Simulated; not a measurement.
# N, Hartree-Fock: a self-consistent calculation at fixed positions

Program: an electronic-structure code (development build), plane waves with its own PAW datasets. The cell is a known structure type with other elements put in, then strained and with its atoms displaced. It was generated, and needn't be a real material.

## Input

Lengths are in Å, energies in eV and positions fractional. Keys for the starting density, mixing and convergence are left out.

```yaml
crystal:
  lattice:
    - [-0.015674, 1.610056, 1.621852]
    - [1.507645, -0.008478, 1.614656]
    - [1.522539, 1.617754, -0.023373]
  atoms:
    - { symbol: "N", position: [0.907744, 0.090961, 0.955148] }
kpoints:
  mp_grid: { grid: [6, 6, 6], shift: [0, 0, 0] }
magnetization:
  spin_polarized: false
scf:
  occupations: { method: fermi_dirac }
hamiltonian:
  pseudopotentials: { kind: paw }
  xc: hf
basis:
  ecutwfc: 420
```

## Result

The hybrid ran on the mesh above. Its free energy and density were then corrected to a 9×10×9 mesh, by adding the change that a PBE run showed between the two meshes.

- Free energy: -368.9371 eV per cell, -368.9371 eV per atom (its zero depends on the PAW datasets)
- Valence electrons: 5
- k-points at the start of the run: 112
- Spin: not polarised

Electrons near each atom are the smooth valence density's integral over a sphere (radii in Å: N 1.02). The spheres may overlap, only waves up to 11 Å⁻¹ are summed, and the values aren't ionic charges.

| Atom | Electrons |
|---|---|
| N 1 | 4.14 |

Long-wave Fourier components of the smooth valence density, as its integral over the cell times exp(-iG·r), in electrons:

| h k l | d, Å | Re | Im |
|---|---|---|---|
| 0 0 1 | 1.851 | 1.46 | 0.42 |
| 1 0 0 | 1.840 | 1.31 | 0.86 |
| 0 1 0 | 1.828 | 1.25 | -0.80 |
| 1 1 1 | 1.816 | 1.46 | 0.43 |
| 1 1 0 | 1.630 | 1.18 | 0.01 |
| 1 0 1 | 1.618 | 0.73 | 0.85 |
| 0 1 1 | 1.523 | 0.90 | -0.27 |
| 0 1 -1 | 1.154 | 0.20 | -0.23 |
| 2 1 1 | 1.143 | 0.26 | 0.30 |
| 1 0 -1 | 1.123 | 0.32 | 0.10 |
| 1 -1 0 | 1.109 | 0.12 | 0.28 |
| 1 1 2 | 1.109 | 0.25 | 0.16 |
| 1 2 1 | 1.102 | 0.29 | -0.08 |
| 1 1 -1 | 0.984 | 0.14 | -0.04 |

A later search on this cell and these settings reached a lower state, so the state above isn't the ground state.
